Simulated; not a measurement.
# Se2U2, PBE +U: a self-consistent calculation at fixed positions

Program: an electronic-structure code (development build), plane waves with its own PAW datasets. The cell matches entry 1538956 of the Crystallography Open Database, at 1.040 times its volume per atom.

## Input

Lengths are in Å, energies in eV and positions fractional. Keys for the starting density, mixing and convergence are left out.

```yaml
crystal:
  lattice:
    - [2.90121603, 2.90121603, 5.80243207]
    - [-2.90121603, 2.90121603, 0.0]
    - [2.90121603, 2.90121603, 0.0]
  atoms:
    - { symbol: Se, position: [0.0, 0.0, 0.0] }
    - { symbol: Se, position: [0.5, 0.5, 0.0] }
    - { symbol: U, position: [0.0, 0.5, 0.5], spin: 2.0 }
    - { symbol: U, position: [0.5, 0.0, 0.5], spin: 2.0 }
kpoints:
  mp_grid: { grid: [3, 5, 5], shift: [0.5, 0.0, 0.0] }
magnetization:
  spin_polarized: true
scf:
  occupations: { method: fermi_dirac }
hamiltonian:
  pseudopotentials: { kind: paw }
  xc: pbe
  hubbard:
    projectors: all-electron-ortho-atomic
    sites: [{ species: U, l: f, u_eff: 7.47 }]
basis:
  ecutwfc: 420
```

## Result

- Free energy: -39119.5306 eV per cell, -9779.8827 eV per atom (its zero depends on the PAW datasets)
- Energy extrapolated to zero smearing: -39119.5026 eV per cell
- Valence electrons: 60
- k-points at the start of the run: 38 (the crystal's symmetry wasn't imposed)
- Spin: collinear
- Total spin moment of the cell: about 6.3 μB

Electrons near each atom are the smooth valence density's integral over a sphere (radii in Å: Se 1.40, U 1.40). The spheres may overlap, only waves up to 11 Å⁻¹ are summed, and the values aren't ionic charges. The spin moments are the program's own, from other spheres that don't overlap.

| Atom | Electrons | Spin moment, μB |
|---|---|---|
| Se 1 | 15.32 | -0.02 |
| Se 2 | 15.32 | -0.02 |
| U 3 | 10.99 | 2.76 |
| U 4 | 10.99 | 2.76 |

Long-wave Fourier components of the smooth valence density, as the integral over the cell of the density times exp(-iG·r), in electrons:

| h k l | d, Å | Re | Im |
|---|---|---|---|
| 0 0 1 | 3.350 | 10.2 | 0.00 |
| 1 1 0 | 3.350 | 10.2 | 0.00 |
| 1 -1 0 | 3.350 | 10.2 | 0.00 |
| 2 0 1 | 3.350 | 10.2 | 0.00 |
| 2 0 0 | 2.901 | 32.0 | 0.00 |
| 1 1 1 | 2.901 | 32.0 | 0.00 |
| 1 -1 1 | 2.901 | 32.0 | 0.00 |
| 1 1 -1 | 2.051 | 20.7 | 0.00 |
| 1 -1 -1 | 2.051 | 20.7 | 0.00 |
| 3 1 1 | 2.051 | 20.7 | 0.00 |
| 3 -1 1 | 2.051 | 20.7 | 0.00 |
| 2 0 2 | 2.051 | 20.7 | 0.00 |
| 0 2 0 | 2.051 | 20.7 | 0.00 |
| 2 0 -1 | 1.750 | 10.9 | 0.00 |

This state isn't known to be the ground state. An open f shell has many self-consistent states, and a run often ends in a higher one.
